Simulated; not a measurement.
# Yb4N4, PBE +U: a self-consistent calculation at fixed positions

Program: an electronic-structure code (development build), plane waves with its own PAW datasets. The cell is strained, with displaced atoms. It was generated, and needn't be a real material.

## Input

Lengths are in Å, energies in eV and positions fractional. Keys for the starting density, mixing and convergence are left out.

```yaml
crystal:
  lattice:
    - [-4.6596, -0.048218, -0.02267]
    - [0.02267, -0.01321, 4.601562]
    - [2.389353, 4.747952, 2.298906]
  atoms:
    - { symbol: Yb, position: [0.013202, 0.944781, 0.992256], spin: 1.0 }
    - { symbol: Yb, position: [0.488214, 0.531437, 0.985787], spin: 1.0 }
    - { symbol: Yb, position: [0.694228, 0.741196, 0.49046], spin: 1.0 }
    - { symbol: Yb, position: [0.246436, 0.254587, 0.512072], spin: 1.0 }
    - { symbol: "N", position: [0.759672, 0.21707, 0.511078] }
    - { symbol: "N", position: [0.258985, 0.758372, 0.498706] }
    - { symbol: "N", position: [0.001354, 0.495859, 0.002156] }
    - { symbol: "N", position: [0.496063, 0.013246, 0.989652] }
kpoints:
  mp_grid: { grid: [4, 4, 4], shift: [0.0, 0.0, 0.0] }
magnetization:
  spin_polarized: true
scf:
  occupations: { method: gaussian, width: 0.1623 }
  lower_state_search: full
hamiltonian:
  pseudopotentials: { kind: paw }
  xc: pbe
  hubbard:
    projectors: all-electron-ortho-atomic
    sites: [{ species: Yb, l: f, u_eff: 4.67 }]
basis:
  ecutwfc: 420
```

## Result

- Free energy: -56720.7438 eV per cell, -7090.0930 eV per atom (its zero depends on the PAW datasets)
- Energy extrapolated to zero smearing: -56720.7429 eV per cell
- Valence electrons: 116
- k-points at the start of the run: 36
- Spin: collinear
- Total spin moment of the cell: about 0.0 μB

Electrons near each atom are the smooth valence density's integral over a sphere (radii in Å: Yb 1.40, N 1.02). The spheres may overlap, only waves up to 11 Å⁻¹ are summed, and the values aren't ionic charges. The spin moments are the program's own, from other spheres that don't overlap.

| Atom | Electrons | Spin moment, μB |
|---|---|---|
| Yb 1 | 22.48 | 0.94 |
| Yb 2 | 22.32 | -0.93 |
| Yb 3 | 22.43 | -0.94 |
| Yb 4 | 22.35 | 0.94 |
| N 5 | 4.94 | 0.00 |
| N 6 | 5.01 | 0.00 |
| N 7 | 4.98 | 0.00 |
| N 8 | 4.97 | 0.00 |

Long-wave Fourier components of the smooth valence density, as its integral over the cell times exp(-iG·r), in electrons:

| h k l | d, Å | Re | Im |
|---|---|---|---|
| 0 0 1 | 4.730 | -0.01 | 3.60 |
| 1 0 -1 | 4.214 | 3.82 | -1.35 |
| 0 1 0 | 4.147 | -1.26 | 9.88 |
| 1 0 0 | 4.146 | -6.12 | -4.31 |
| 0 1 1 | 4.128 | 2.06 | 9.30 |
| 1 -1 -1 | 3.290 | -1.68 | -11.9 |
| 1 1 0 | 3.258 | 0.61 | -4.00 |
| 1 -1 -2 | 2.714 | 45.6 | 0.04 |
| 1 1 -1 | 2.706 | 46.7 | 6.26 |
| 1 -1 0 | 2.688 | 45.6 | 3.59 |
| 1 1 1 | 2.660 | 45.3 | 9.71 |
| 1 0 -2 | 2.636 | -1.44 | -0.91 |
| 0 1 -1 | 2.608 | -1.86 | 7.86 |
| 0 1 2 | 2.594 | -6.37 | 6.87 |

This state isn't known to be the ground state.
